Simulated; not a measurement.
# As4Th2, r2SCAN: a self-consistent calculation at fixed positions

Program: an electronic-structure code (development build), plane waves with its own PAW datasets. The cell matches entry 9008345 of the Crystallography Open Database, at 1.041 times its volume per atom.

## Input

Lengths are in Å, energies in eV and positions fractional. Keys for the starting density, mixing and convergence are left out.

```yaml
crystal:
  lattice:
    - [4.141548, 0.0, 0.0]
    - [0.0, 4.141548, 0.0]
    - [0.0, 0.0, 8.691574]
  atoms:
    - { symbol: As, position: [0.0, 0.0, 0.0] }
    - { symbol: As, position: [0.5, 0.5, 0.0] }
    - { symbol: As, position: [0.5, 0.0, 0.64] }
    - { symbol: As, position: [0.0, 0.5, 0.36] }
    - { symbol: Th, position: [0.5, 0.0, 0.28] }
    - { symbol: Th, position: [0.0, 0.5, 0.72] }
kpoints:
  mp_grid: { grid: [4, 4, 2], shift: [0.0, 0.0, 0.5] }
magnetization:
  spin_polarized: false
scf:
  occupations: { method: gaussian, width: 0.0179 }
  lower_state_search: "off"
hamiltonian:
  pseudopotentials: { kind: paw }
  xc: r2scan
basis:
  ecutwfc: 500
```

## Result

- Free energy: -45954.5960 eV per cell, -7659.0993 eV per atom (its zero depends on the PAW datasets)
- Energy extrapolated to zero smearing: -45954.5950 eV per cell
- Valence electrons: 84
- k-points at the start of the run: 6
- Spin: not polarised

Electrons near each atom are the smooth valence density's integral over a sphere (radii in Å: As 1.40, Th 1.40). The spheres may overlap, only waves up to 11 Å⁻¹ are summed, and the values aren't ionic charges.

| Atom | Electrons |
|---|---|
| As 1 | 13.96 |
| As 2 | 13.96 |
| As 3 | 14.25 |
| As 4 | 14.25 |
| Th 5 | 8.50 |
| Th 6 | 8.50 |

Long-wave Fourier components of the smooth valence density, as its integral over the cell times exp(-iG·r), in electrons:

| h k l | d, Å | Re | Im |
|---|---|---|---|
| 0 0 1 | 8.692 | 6.35 | 0.00 |
| 0 0 2 | 4.346 | 7.31 | 0.00 |
| 0 1 1 | 3.739 | 0.00 | 6.99 |
| 0 1 -1 | 3.739 | 0.00 | -6.99 |
| 1 0 1 | 3.739 | 0.00 | -6.99 |
| 1 0 -1 | 3.739 | 0.00 | 6.99 |
| 0 1 2 | 2.998 | 0.00 | -17.2 |
| 0 1 -2 | 2.998 | 0.00 | 17.2 |
| 1 0 2 | 2.998 | 0.00 | 17.2 |
| 1 0 -2 | 2.998 | 0.00 | -17.2 |
| 1 1 0 | 2.929 | -7.23 | 0.00 |
| 1 -1 0 | 2.929 | -7.23 | 0.00 |
| 0 0 3 | 2.897 | 40.5 | 0.00 |
| 1 1 1 | 2.775 | 32.4 | 0.00 |

This state isn't known to be the ground state.
